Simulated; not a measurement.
# O6La2V2, PBE +U: a self-consistent calculation at fixed positions

Program: an electronic-structure code (development build), plane waves with its own PAW datasets. The cell matches entry 4124856 of the Crystallography Open Database, at 1.046 times its volume per atom. It carries a charge of -1 e.

## Input

Lengths are in Å, energies in eV and positions fractional. Keys for the starting density, mixing and convergence are left out.

```yaml
crystal:
  lattice:
    - [3.96876862, 0.0, 0.0]
    - [0.0, 3.96876862, 0.0]
    - [0.0, 0.0, 7.93753724]
  atoms:
    - { symbol: O, position: [0.5, 0.5, 0.0] }
    - { symbol: O, position: [0.5, 0.5, 0.5] }
    - { symbol: O, position: [0.0, 0.5, 0.25] }
    - { symbol: O, position: [0.0, 0.5, 0.75] }
    - { symbol: O, position: [0.5, 0.0, 0.25] }
    - { symbol: O, position: [0.5, 0.0, 0.75] }
    - { symbol: La, position: [0.0, 0.0, 0.0] }
    - { symbol: La, position: [0.0, 0.0, 0.5] }
    - { symbol: V, position: [0.5, 0.5, 0.25], spin: 2.0 }
    - { symbol: V, position: [0.5, 0.5, 0.75], spin: -2.0 }
kpoints:
  mp_grid: { grid: [5, 5, 3], shift: [0.5, 0.5, 0.0] }
magnetization:
  spin_polarized: true
scf:
  occupations: { method: fermi_dirac, width: 0.0134 }
hamiltonian:
  pseudopotentials: { kind: paw }
  xc: pbe
  hubbard:
    projectors: all-electron-ortho-atomic
    sites: [{ species: V, l: d, u_eff: 1.66 }]
total_charge: -1
basis:
  ecutwfc: 420
```

## Result

- Free energy: -21726.4416 eV per cell, -2172.6442 eV per atom (its zero depends on the PAW datasets)
- Energy extrapolated to zero smearing: -21726.4406 eV per cell
- Valence electrons: 85
- k-points at the start of the run: 38 (the crystal's symmetry wasn't imposed)
- Spin: collinear
- Total spin moment of the cell: about 0.0 μB

Electrons near each atom are the smooth valence density's integral over a sphere (radii in Å: O 0.95, La 1.40, V 1.40). The spheres may overlap, only waves up to 11 Å⁻¹ are summed, and the values aren't ionic charges. The spin moments are the program's own, from other spheres that don't overlap.

| Atom | Electrons | Spin moment, μB |
|---|---|---|
| O 1 | 5.74 | 0.00 |
| O 2 | 5.74 | 0.00 |
| O 3 | 5.74 | -0.01 |
| O 4 | 5.74 | 0.01 |
| O 5 | 5.74 | -0.01 |
| O 6 | 5.74 | 0.01 |
| La 7 | 8.17 | 0.00 |
| La 8 | 8.17 | 0.00 |
| V 9 | 13.22 | 1.64 |
| V 10 | 13.22 | -1.64 |

Long-wave Fourier components of the smooth valence density, as the integral over the cell of the density times exp(-iG·r), in electrons:

| h k l | d, Å | Re | Im |
|---|---|---|---|
| 0 0 2 | 3.969 | -18.2 | 0.00 |
| 0 1 0 | 3.969 | -18.3 | 0.00 |
| 1 0 0 | 3.969 | -18.3 | 0.00 |
| 0 1 2 | 2.806 | 14.4 | 0.00 |
| 0 1 -2 | 2.806 | 14.4 | 0.00 |
| 1 0 2 | 2.806 | 14.4 | 0.00 |
| 1 0 -2 | 2.806 | 14.4 | 0.00 |
| 1 1 0 | 2.806 | 14.4 | 0.00 |
| 1 -1 0 | 2.806 | 14.4 | 0.00 |
| 1 1 2 | 2.291 | 12.8 | 0.00 |
| 1 1 -2 | 2.291 | 12.8 | 0.00 |
| 1 -1 2 | 2.291 | 12.8 | 0.00 |
| 1 -1 -2 | 2.291 | 12.8 | 0.00 |
| 0 0 4 | 1.984 | 32.0 | 0.00 |

This state isn't known to be the ground state.
